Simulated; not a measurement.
# F6NiHf, r2SCAN +U: a self-consistent calculation at fixed positions

Program: an electronic-structure code (development build), plane waves with its own PAW datasets. The cell is a known structure type with other elements put in, then strained and with its atoms displaced. It was generated, and needn't be a real material.

## Input

Lengths are in Å, energies in eV and positions fractional. Keys for the starting density, mixing and convergence are left out.

```yaml
crystal:
  lattice:
    - [2.812407, 4.870254, 0.002813]
    - [-2.805656, 4.866356, 0.00957]
    - [-0.008157, -3.239288, 4.921055]
  atoms:
    - { symbol: F, position: [0.356736, 0.165153, 0.265696] }
    - { symbol: F, position: [0.738765, 0.368012, 0.263438] }
    - { symbol: F, position: [0.171258, 0.737497, 0.269385] }
    - { symbol: F, position: [0.634087, 0.831628, 0.736469] }
    - { symbol: F, position: [0.257975, 0.646444, 0.73601] }
    - { symbol: F, position: [0.832362, 0.254598, 0.725661] }
    - { symbol: Ni, position: [0.001145, 0.996519, 0.00235] }
    - { symbol: Hf, position: [0.498635, 0.508317, 0.51108] }
kpoints:
  mp_grid: { grid: [4, 4, 4], shift: [0.5, 0.5, 0.5] }
magnetization:
  spin_polarized: true
scf:
  occupations: { method: fermi_dirac }
hamiltonian:
  pseudopotentials: { kind: paw }
  xc: r2scan
  hubbard:
    projectors: all-electron-ortho-atomic
    sites: [{ species: Ni, l: d, u_eff: 5.24 }]
basis:
  ecutwfc: 500
```

## Result

- Free energy: -26444.9883 eV per cell, -3305.6235 eV per atom (its zero depends on the PAW datasets)
- Energy extrapolated to zero smearing: -26444.9883 eV per cell
- Valence electrons: 86
- k-points at the start of the run: 32
- Spin: collinear
- Total spin moment of the cell: about 2.0 μB

Electrons near each atom are the smooth valence density's integral over a sphere (radii in Å: F 0.96, Ni 1.38, Hf 1.40). The spheres may overlap, only waves up to 11 Å⁻¹ are summed, and the values aren't ionic charges. The spin moments are the program's own, from other spheres that don't overlap.

| Atom | Electrons | Spin moment, μB |
|---|---|---|
| F 1 | 6.74 | 0.01 |
| F 2 | 6.74 | 0.01 |
| F 3 | 6.77 | 0.01 |
| F 4 | 6.78 | 0.01 |
| F 5 | 6.77 | 0.01 |
| F 6 | 6.76 | 0.01 |
| Ni 7 | 16.55 | 1.85 |
| Hf 8 | 24.45 | 0.00 |

Eigenvalues of the Hubbard occupation matrices (spin up; spin down):

- Ni 7 3d: 1.00 1.00 1.00 1.00 1.00; 0.05 0.05 1.00 1.00 1.00

Long-wave Fourier components of the smooth valence density, as its integral over the cell times exp(-iG·r), in electrons:

| h k l | d, Å | Re | Im |
|---|---|---|---|
| 0 0 1 | 4.925 | -9.99 | 1.17 |
| 0 1 0 | 4.624 | -8.22 | 1.81 |
| 1 0 0 | 4.623 | -8.56 | -0.61 |
| 1 1 -1 | 4.620 | -8.36 | -0.38 |
| 1 1 0 | 4.070 | 43.1 | -1.37 |
| 1 0 -1 | 4.067 | 42.6 | 1.65 |
| 0 1 -1 | 4.056 | 42.9 | 0.46 |
| 0 1 1 | 2.946 | 23.3 | -1.25 |
| 1 0 1 | 2.942 | 23.2 | -1.42 |
| 1 1 -2 | 2.939 | 23.9 | 3.31 |
| 2 1 -1 | 2.812 | 16.4 | 0.50 |
| 1 -1 0 | 2.809 | 15.8 | 0.61 |
| 1 2 -1 | 2.809 | 15.5 | -0.79 |
| 1 1 1 | 2.529 | -2.86 | 2.17 |

This state isn't known to be the ground state.
